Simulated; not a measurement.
# S4Au7, PBE: a self-consistent calculation at fixed positions

Program: an electronic-structure code (development build), plane waves with its own PAW datasets. The cell is a crystal's, with a point defect. It was generated, and needn't be a real material.

## Input

Lengths are in Å, energies in eV and positions fractional. Keys for the starting density, mixing and convergence are left out.

```yaml
crystal:
  lattice:
    - [5.155258, -0.024954, -5.086482]
    - [-0.008711, 5.180238, 0.016243]
    - [5.147436, 0.007532, 5.078661]
  atoms:
    - { symbol: S, position: [0.010535, 0.002161, 0.029136] }
    - { symbol: S, position: [0.513688, 0.946602, 0.495086] }
    - { symbol: S, position: [0.012849, 0.508685, 0.50089] }
    - { symbol: S, position: [0.501844, 0.485446, 0.015953] }
    - { symbol: Au, position: [0.037385, 0.280186, 0.256921] }
    - { symbol: Au, position: [0.505901, 0.232013, 0.772483] }
    - { symbol: Au, position: [0.263442, 0.739236, 0.034278] }
    - { symbol: Au, position: [0.268137, 0.778694, 0.510834] }
    - { symbol: Au, position: [0.750219, 0.751404, 0.009347] }
    - { symbol: Au, position: [0.985216, 0.23635, 0.750626] }
    - { symbol: Au, position: [0.505377, 0.253781, 0.236357] }
kpoints:
  mp_grid: { grid: [3, 4, 3], shift: [0.0, 0.0, 0.5] }
magnetization:
  spin_polarized: false
scf:
  occupations: { method: fermi_dirac }
  lower_state_search: "off"
hamiltonian:
  pseudopotentials: { kind: paw }
  xc: pbe
basis:
  ecutwfc: 420
```

## Result

- Free energy: -95651.1289 eV per cell, -8695.5572 eV per atom (its zero depends on the PAW datasets)
- Energy extrapolated to zero smearing: -95651.0397 eV per cell
- Valence electrons: 157
- k-points at the start of the run: 19
- Spin: not polarised

Electrons near each atom are the smooth valence density's integral over a sphere (radii in Å: S 1.32, Au 1.40). The spheres may overlap, only waves up to 11 Å⁻¹ are summed, and the values aren't ionic charges.

| Atom | Electrons |
|---|---|
| S 1 | 5.84 |
| S 2 | 5.91 |
| S 3 | 5.74 |
| S 4 | 6.49 |
| Au 5 | 18.14 |
| Au 6 | 17.88 |
| Au 7 | 18.03 |
| Au 8 | 18.25 |
| Au 9 | 17.95 |
| Au 10 | 17.85 |
| Au 11 | 18.16 |

Long-wave Fourier components of the smooth valence density, as its integral over the cell times exp(-iG·r), in electrons:

| h k l | d, Å | Re | Im |
|---|---|---|---|
| 1 0 0 | 7.241 | -3.95 | -18.6 |
| 0 0 1 | 7.230 | 20.0 | -5.18 |
| 0 1 0 | 5.180 | 1.46 | -14.5 |
| 1 0 1 | 5.151 | -10.4 | 16.6 |
| 1 0 -1 | 5.082 | 2.85 | 15.7 |
| 1 -1 0 | 4.227 | -15.9 | 2.64 |
| 0 1 1 | 4.215 | 0.12 | 15.8 |
| 0 1 -1 | 4.207 | -6.04 | 3.94 |
| 1 1 0 | 4.199 | 10.3 | -3.34 |
| 1 -1 1 | 3.659 | 26.8 | -4.91 |
| 1 1 1 | 3.647 | 1.45 | 11.9 |
| 1 -1 -1 | 3.639 | 26.2 | -0.30 |
| 2 0 0 | 3.621 | 25.3 | -1.75 |
| 1 1 -1 | 3.616 | -1.16 | 3.69 |

This state isn't known to be the ground state.
